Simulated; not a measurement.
# Tl2B2Gd, a composed functional: a self-consistent calculation at fixed positions

Program: an electronic-structure code (development build), plane waves with its own PAW datasets. The cell is a known structure type with other elements put in, at an estimated volume. It was generated, and needn't be a real material.

## Input

Lengths are in Å, energies in eV and positions fractional. Keys for the starting density, mixing and convergence are left out.

```yaml
crystal:
  lattice:
    - [0.0, 4.167084, 0.0]
    - [4.167084, 0.0, 0.0]
    - [2.083542, 2.083542, -5.567239]
  atoms:
    - { symbol: Tl, position: [0.75, 0.25, 0.5] }
    - { symbol: Tl, position: [0.25, 0.75, 0.5] }
    - { symbol: B, position: [0.375, 0.375, 0.25] }
    - { symbol: B, position: [0.625, 0.625, 0.75] }
    - { symbol: Gd, position: [0.0, 0.0, 0.0] }
kpoints:
  mp_grid: { grid: [5, 5, 3], shift: [0.0, 0.0, 0.0] }
magnetization:
  spin_polarized: false
scf:
  occupations: { method: fermi_dirac }
  lower_state_search: "off"
hamiltonian:
  pseudopotentials: { kind: paw }
  xc: { exchange: { pbe: 0.65, b88: 0.35 }, correlation: pbe }
basis:
  ecutwfc: 420
```

## Result

- Free energy: -32561.6020 eV per cell, -6512.3204 eV per atom (its zero depends on the PAW datasets)
- Energy extrapolated to zero smearing: -32561.1564 eV per cell
- Valence electrons: 50
- k-points at the start of the run: 24
- Spin: not polarised

Electrons near each atom are the smooth valence density's integral over a sphere (radii in Å: Tl 1.40, B 1.15, Gd 1.40). The spheres may overlap, only waves up to 11 Å⁻¹ are summed, and the values aren't ionic charges.

| Atom | Electrons |
|---|---|
| Tl 1 | 11.56 |
| Tl 2 | 11.56 |
| B 3 | 2.39 |
| B 4 | 2.39 |
| Gd 5 | 15.76 |

Long-wave Fourier components of the smooth valence density, as its integral over the cell times exp(-iG·r), in electrons:

| h k l | d, Å | Re | Im |
|---|---|---|---|
| 0 0 1 | 5.567 | -6.16 | 0.00 |
| 0 1 0 | 3.903 | 9.95 | 0.00 |
| 0 1 1 | 3.903 | 9.95 | 0.00 |
| 1 0 0 | 3.903 | 9.95 | 0.00 |
| 1 0 1 | 3.903 | 9.95 | 0.00 |
| 1 1 1 | 2.947 | -0.65 | 0.00 |
| 1 -1 0 | 2.947 | -0.65 | 0.00 |
| 0 0 2 | 2.784 | 20.2 | 0.00 |
| 0 1 2 | 2.772 | 11.5 | 0.00 |
| 0 1 -1 | 2.772 | 11.5 | 0.00 |
| 1 0 2 | 2.772 | 11.5 | 0.00 |
| 1 0 -1 | 2.772 | 11.5 | 0.00 |
| 1 1 0 | 2.604 | 20.9 | 0.00 |
| 1 1 2 | 2.604 | 20.9 | 0.00 |

This state isn't known to be the ground state.
